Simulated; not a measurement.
# Cl2SnCu, a composed functional: a self-consistent calculation at fixed positions

Program: an electronic-structure code (development build), plane waves with its own PAW datasets. The cell is a known structure type with other elements put in, then strained and with its atoms displaced. It was generated, and needn't be a real material.

## Input

Lengths are in Å, energies in eV and positions fractional. Keys for the starting density, mixing and convergence are left out.

```yaml
crystal:
  lattice:
    - [-0.026331, 3.412187, 3.472707]
    - [3.485777, 0.003232, 3.443144]
    - [3.472593, 3.369439, 0.016417]
  atoms:
    - { symbol: Cl, position: [0.208901, 0.292691, 0.294086] }
    - { symbol: Cl, position: [0.835836, 0.760059, 0.625689] }
    - { symbol: Sn, position: [0.474101, 0.506288, 0.533278] }
    - { symbol: Cu, position: [0.01071, 0.047056, 0.972046], spin: 1.0 }
kpoints:
  mp_grid: { grid: [3, 3, 3], shift: [0, 0, 0] }
magnetization:
  spin_polarized: true
scf:
  occupations: { method: fermi_dirac, width: 0.0304 }
hamiltonian:
  pseudopotentials: { kind: paw }
  xc:
    exchange: pbe
    correlation: pbe
    exx: { coeff: 0.202, omega: 0.3 }
basis:
  ecutwfc: 420
```

## Result

The hybrid ran on the mesh above. Its free energy and density were then corrected to a 5×5×5 mesh, by adding the change that a PBE run showed between the two meshes.

- Free energy: -14811.6742 eV per cell, -3702.9186 eV per atom (its zero depends on the PAW datasets)
- Valence electrons: 47
- k-points at the start of the run: 14
- Spin: collinear, with every site's spin moment under 0.01 μB

Electrons near each atom are the smooth valence density's integral over a sphere (radii in Å: Cl 1.28, Sn 1.40, Cu 1.40). The spheres may overlap, only waves up to 11 Å⁻¹ are summed, and the values aren't ionic charges.

| Atom | Electrons |
|---|---|
| Cl 1 | 6.23 |
| Cl 2 | 6.26 |
| Sn 3 | 12.00 |
| Cu 4 | 18.11 |

Long-wave Fourier components of the smooth valence density, as its integral over the cell times exp(-iG·r), in electrons:

| h k l | d, Å | Re | Im |
|---|---|---|---|
| 1 0 0 | 4.014 | 10.0 | -3.20 |
| 1 1 1 | 3.973 | 8.20 | -2.27 |
| 0 1 0 | 3.968 | 4.67 | -4.17 |
| 0 0 1 | 3.947 | 1.70 | 3.66 |
| 0 1 1 | 3.492 | 17.4 | -4.64 |
| 1 1 0 | 3.450 | 15.8 | -2.01 |
| 1 0 1 | 3.389 | 16.1 | 0.35 |
| 1 0 -1 | 2.459 | 21.8 | -1.94 |
| 1 2 1 | 2.450 | 22.9 | -8.00 |
| 1 -1 0 | 2.446 | 23.7 | 4.40 |
| 2 1 1 | 2.434 | 24.0 | -3.78 |
| 1 1 2 | 2.418 | 22.8 | -1.39 |
| 0 1 -1 | 2.401 | 22.0 | -6.58 |
| 1 -1 -1 | 2.109 | 4.03 | -0.97 |

This state isn't known to be the ground state.
